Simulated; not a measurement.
# Rb4Se6Ge2, PBE: a self-consistent calculation at fixed positions

Program: an electronic-structure code (development build), plane waves with its own PAW datasets. The cell is strained, with displaced atoms. It was generated, and needn't be a real material.

## Input

Lengths are in Å, energies in eV and positions fractional. Keys for the starting density, mixing and convergence are left out.

```yaml
crystal:
  lattice:
    - [-0.005587, 7.009128, -0.007836]
    - [6.833264, -3.510002, 0.002042]
    - [-1.280013, 3.514631, -8.048261]
  atoms:
    - { symbol: Rb, position: [0.810636, 0.433748, 0.81327] }
    - { symbol: Rb, position: [0.186101, 0.572699, 0.180183] }
    - { symbol: Se, position: [0.111888, 0.805135, 0.584858] }
    - { symbol: Se, position: [0.88774, 0.194221, 0.408062] }
    - { symbol: Ge, position: [0.133944, 0.064737, 0.808213] }
    - { symbol: Ge, position: [0.884568, 0.948843, 0.1792] }
    - { symbol: Se, position: [0.29759, 0.013442, 0.996475] }
    - { symbol: Se, position: [0.713145, 0.007382, 0.009172] }
    - { symbol: Rb, position: [0.580301, 0.800115, 0.625491] }
    - { symbol: Rb, position: [0.414477, 0.194262, 0.377489] }
    - { symbol: Se, position: [0.289925, 0.359615, 0.774037] }
    - { symbol: Se, position: [0.714195, 0.63922, 0.227399] }
kpoints:
  mp_grid: { grid: [3, 3, 3], shift: [0.5, 0.5, 0.5] }
magnetization:
  spin_polarized: false
scf:
  occupations: { method: fermi_dirac }
  lower_state_search: "off"
hamiltonian:
  pseudopotentials: { kind: paw }
  xc: pbe
basis:
  ecutwfc: 420
```

## Result

- Free energy: -54483.2230 eV per cell, -4540.2686 eV per atom (its zero depends on the PAW datasets)
- Energy extrapolated to zero smearing: -54483.2223 eV per cell
- Valence electrons: 160
- k-points at the start of the run: 14
- Spin: not polarised

Electrons near each atom are the smooth valence density's integral over a sphere (radii in Å: Rb 1.40, Se 1.40, Ge 1.40). The spheres may overlap, only waves up to 11 Å⁻¹ are summed, and the values aren't ionic charges.

| Atom | Electrons |
|---|---|
| Rb 1 | 7.46 |
| Rb 2 | 7.46 |
| Se 3 | 15.04 |
| Se 4 | 15.07 |
| Ge 5 | 13.26 |
| Ge 6 | 13.14 |
| Se 7 | 15.00 |
| Se 8 | 14.99 |
| Rb 9 | 7.47 |
| Rb 10 | 7.47 |
| Se 11 | 15.32 |
| Se 12 | 15.14 |

Long-wave Fourier components of the smooth valence density, as its integral over the cell times exp(-iG·r), in electrons:

| h k l | d, Å | Re | Im |
|---|---|---|---|
| 0 0 1 | 8.045 | 14.3 | -0.54 |
| 0 1 0 | 6.746 | 35.7 | -2.61 |
| 1 -1 1 | 5.955 | 19.3 | 1.36 |
| 1 0 0 | 5.941 | 18.4 | -0.76 |
| 1 0 1 | 5.667 | 28.3 | -1.02 |
| 1 -1 0 | 5.664 | 23.6 | -1.29 |
| 0 1 -1 | 5.620 | 6.34 | -1.19 |
| 0 1 1 | 4.812 | 28.8 | -2.89 |
| 1 -1 2 | 4.220 | -40.5 | -0.32 |
| 1 0 -1 | 4.210 | -45.0 | 1.86 |
| 0 0 2 | 4.022 | -10.0 | -1.68 |
| 1 0 2 | 3.927 | -2.51 | -0.77 |
| 1 -1 -1 | 3.921 | -2.17 | -0.46 |
| 1 -2 1 | 3.801 | 5.00 | 1.39 |

This state isn't known to be the ground state.
